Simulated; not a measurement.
# Se4Cl4Nb2, r2SCAN: a self-consistent calculation at fixed positions

Program: an electronic-structure code (development build), plane waves with its own PAW datasets. The cell is a known structure type with other elements put in, at an estimated volume. It was generated, and needn't be a real material.

## Input

Lengths are in Å, energies in eV and positions fractional. Keys for the starting density, mixing and convergence are left out.

```yaml
crystal:
  lattice:
    - [3.31177903, 5.64608303, 0.0]
    - [-3.24926626, 5.64608303, 0.0]
    - [-0.07424061, -3.10493412, 6.50648]
  atoms:
    - { symbol: Se, position: [0.0388, 0.7434, 0.1332] }
    - { symbol: Se, position: [0.9612, 0.2566, 0.8668] }
    - { symbol: Cl, position: [0.6519, 0.582, 0.2301] }
    - { symbol: Cl, position: [0.3481, 0.418, 0.7699] }
    - { symbol: Se, position: [0.0907, 0.0785, 0.3254] }
    - { symbol: Se, position: [0.9093, 0.9215, 0.6746] }
    - { symbol: Nb, position: [0.2534, 0.8742, 0.0003] }
    - { symbol: Nb, position: [0.7466, 0.1258, 0.9997] }
    - { symbol: Cl, position: [0.5222, 0.8284, 0.77] }
    - { symbol: Cl, position: [0.4778, 0.1716, 0.23] }
kpoints:
  mp_grid: { grid: [3, 3, 3], shift: [0.0, 0.0, 0.5] }
magnetization:
  spin_polarized: false
scf:
  occupations: { method: fermi_dirac }
  lower_state_search: "off"
hamiltonian:
  pseudopotentials: { kind: paw }
  xc: r2scan
basis:
  ecutwfc: 500
```

## Result

- Free energy: -35384.7690 eV per cell, -3538.4769 eV per atom (its zero depends on the PAW datasets)
- Energy extrapolated to zero smearing: -35384.7688 eV per cell
- Valence electrons: 118
- k-points at the start of the run: 14
- Spin: not polarised

Electrons near each atom are the smooth valence density's integral over a sphere (radii in Å: Se 1.40, Cl 1.28, Nb 1.40). The spheres may overlap, only waves up to 11 Å⁻¹ are summed, and the values aren't ionic charges.

| Atom | Electrons |
|---|---|
| Se 1 | 15.28 |
| Se 2 | 15.28 |
| Cl 3 | 6.22 |
| Cl 4 | 6.22 |
| Se 5 | 15.24 |
| Se 6 | 15.24 |
| Nb 7 | 11.35 |
| Nb 8 | 11.35 |
| Cl 9 | 6.22 |
| Cl 10 | 6.22 |

Long-wave Fourier components of the smooth valence density, as the integral over the cell of the density times exp(-iG·r), in electrons:

| h k l | d, Å | Re | Im |
|---|---|---|---|
| 0 0 1 | 6.506 | 31.2 | 0.00 |
| 1 0 0 | 5.519 | 32.3 | 0.00 |
| 0 1 0 | 5.513 | 33.6 | 0.00 |
| 1 1 -1 | 5.259 | 14.5 | 0.00 |
| 1 1 0 | 5.096 | 27.5 | 0.00 |
| 1 0 -1 | 4.820 | 15.4 | 0.00 |
| 0 1 -1 | 4.771 | -2.94 | 0.00 |
| 0 1 1 | 3.804 | 5.41 | 0.00 |
| 1 0 1 | 3.784 | -5.36 | 0.00 |
| 1 1 -2 | 3.513 | -31.7 | 0.00 |
| 1 1 1 | 3.369 | 5.49 | 0.00 |
| 1 -1 0 | 3.280 | 10.5 | 0.00 |
| 2 1 -1 | 3.261 | 3.81 | 0.00 |
| 0 0 2 | 3.253 | -16.2 | 0.00 |

This state isn't known to be the ground state.
